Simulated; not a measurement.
# CrF3Na, PBE +U: a self-consistent calculation at fixed positions

Program: an electronic-structure code (development build), plane waves with its own PAW datasets. The cell is a known structure type with other elements put in, at an estimated volume. It was generated, and needn't be a real material.

## Input

Lengths are in Å, energies in eV and positions fractional. Keys for the starting density, mixing and convergence are left out.

```yaml
crystal:
  lattice:
    - [4.28840922, 0.0, 0.0]
    - [0.0, 4.28840922, 0.0]
    - [0.0, 0.0, 4.28840922]
  atoms:
    - { symbol: Cr, position: [0.0, 0.0, 0.0], spin: 4.0 }
    - { symbol: F, position: [0.5, 0.0, 0.0] }
    - { symbol: F, position: [0.0, 0.5, 0.0] }
    - { symbol: F, position: [0.0, 0.0, 0.5] }
    - { symbol: Na, position: [0.5, 0.5, 0.5] }
kpoints:
  mp_grid: { grid: [4, 4, 4], shift: [0.0, 0.0, 0.0] }
magnetization:
  spin_polarized: true
scf:
  occupations: { method: fermi_dirac, width: 0.0787 }
hamiltonian:
  pseudopotentials: { kind: paw }
  xc: pbe
  hubbard:
    projectors: all-electron-ortho-atomic
    sites: [{ species: Cr, l: d, u_eff: 5.99 }]
basis:
  ecutwfc: 420
```

## Result

- Free energy: -7290.7773 eV per cell, -1458.1555 eV per atom (its zero depends on the PAW datasets)
- Energy extrapolated to zero smearing: -7290.7772 eV per cell
- Valence electrons: 44
- k-points at the start of the run: 36 (the crystal's symmetry wasn't imposed)
- Spin: collinear
- Total spin moment of the cell: about 4.0 μB

Electrons near each atom are the smooth valence density's integral over a sphere (radii in Å: Cr 1.40, F 0.96, Na 1.40). The spheres may overlap, only waves up to 11 Å⁻¹ are summed, and the values aren't ionic charges. The spin moments are the program's own, from other spheres that don't overlap.

| Atom | Electrons | Spin moment, μB |
|---|---|---|
| Cr 1 | 12.96 | 3.29 |
| F 2 | 6.71 | 0.00 |
| F 3 | 6.71 | 0.03 |
| F 4 | 6.71 | 0.03 |
| Na 5 | 8.05 | 0.00 |

Eigenvalues of the Hubbard occupation matrices (spin up; spin down):

- Cr 1 3d: 0.11 0.98 0.99 0.99 0.99; 0.03 0.03 0.03 0.07 0.08

Long-wave Fourier components of the smooth valence density, as its integral over the cell times exp(-iG·r), in electrons:

| h k l | d, Å | Re | Im |
|---|---|---|---|
| 0 0 1 | 4.288 | 9.93 | 0.00 |
| 0 1 0 | 4.288 | 9.93 | 0.00 |
| 1 0 0 | 4.288 | 10.0 | 0.00 |
| 0 1 1 | 3.032 | 10.4 | 0.00 |
| 0 1 -1 | 3.032 | 10.4 | 0.00 |
| 1 0 1 | 3.032 | 10.5 | 0.00 |
| 1 0 -1 | 3.032 | 10.5 | 0.00 |
| 1 1 0 | 3.032 | 10.5 | 0.00 |
| 1 -1 0 | 3.032 | 10.5 | 0.00 |
| 1 1 1 | 2.476 | -12.5 | 0.00 |
| 1 1 -1 | 2.476 | -12.5 | 0.00 |
| 1 -1 1 | 2.476 | -12.5 | 0.00 |
| 1 -1 -1 | 2.476 | -12.5 | 0.00 |
| 0 0 2 | 2.144 | 25.6 | 0.00 |

This state isn't known to be the ground state.
